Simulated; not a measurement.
# Zn2Pb2Ca, PBE: a self-consistent calculation at fixed positions

Program: an electronic-structure code (development build), plane waves with its own PAW datasets. The cell is a known structure type with other elements put in, then strained and with its atoms displaced. It was generated, and needn't be a real material.

## Input

Lengths are in Å, energies in eV and positions fractional. Keys for the starting density, mixing and convergence are left out.

```yaml
crystal:
  lattice:
    - [2.217332, 3.864925, 0.009731]
    - [-2.247544, 3.882368, -0.016174]
    - [0.043855, -0.006297, 7.649801]
  atoms:
    - { symbol: Zn, position: [0.385903, 0.382409, 0.655334] }
    - { symbol: Zn, position: [0.779826, 0.686015, 0.353923] }
    - { symbol: Pb, position: [0.305813, 0.390276, 0.283336] }
    - { symbol: Pb, position: [0.700852, 0.674201, 0.702388] }
    - { symbol: Ca, position: [0.962899, 0.000788, 0.985438] }
kpoints:
  mp_grid: { grid: [5, 5, 3], shift: [0.5, 0.5, 0.5] }
magnetization:
  spin_polarized: false
scf:
  occupations: { method: methfessel_paxton, width: 0.1946 }
  lower_state_search: "off"
hamiltonian:
  pseudopotentials: { kind: paw }
  xc: pbe
basis:
  ecutwfc: 420
```

## Result

- Free energy: -32265.4733 eV per cell, -6453.0947 eV per atom (its zero depends on the PAW datasets)
- Energy extrapolated to zero smearing: -32265.4742 eV per cell
- Valence electrons: 62
- k-points at the start of the run: 38
- Spin: not polarised

Electrons near each atom are the smooth valence density's integral over a sphere (radii in Å: Zn 1.40, Pb 1.40, Ca 1.40). The spheres may overlap, only waves up to 11 Å⁻¹ are summed, and the values aren't ionic charges.

| Atom | Electrons |
|---|---|
| Zn 1 | 11.40 |
| Zn 2 | 11.71 |
| Pb 3 | 12.38 |
| Pb 4 | 12.30 |
| Ca 5 | 8.36 |

Long-wave Fourier components of the smooth valence density, as its integral over the cell times exp(-iG·r), in electrons:

| h k l | d, Å | Re | Im |
|---|---|---|---|
| 0 0 1 | 7.649 | -10.6 | 0.92 |
| 0 1 0 | 3.881 | -15.6 | 4.70 |
| 1 1 0 | 3.874 | -11.4 | 11.2 |
| 1 0 0 | 3.855 | -4.96 | 4.80 |
| 0 0 2 | 3.825 | -15.7 | 0.09 |
| 0 1 -1 | 3.476 | 15.6 | -3.34 |
| 1 1 -1 | 3.458 | 8.55 | -7.75 |
| 1 0 1 | 3.455 | 6.30 | -7.43 |
| 1 1 1 | 3.454 | 17.7 | 3.09 |
| 0 1 1 | 3.446 | 13.6 | -2.21 |
| 1 0 -1 | 3.430 | 13.8 | 4.71 |
| 0 1 -2 | 2.739 | 22.3 | -4.02 |
| 1 0 2 | 2.728 | 4.11 | 9.70 |
| 1 1 -2 | 2.724 | 9.06 | 2.45 |

This state isn't known to be the ground state.
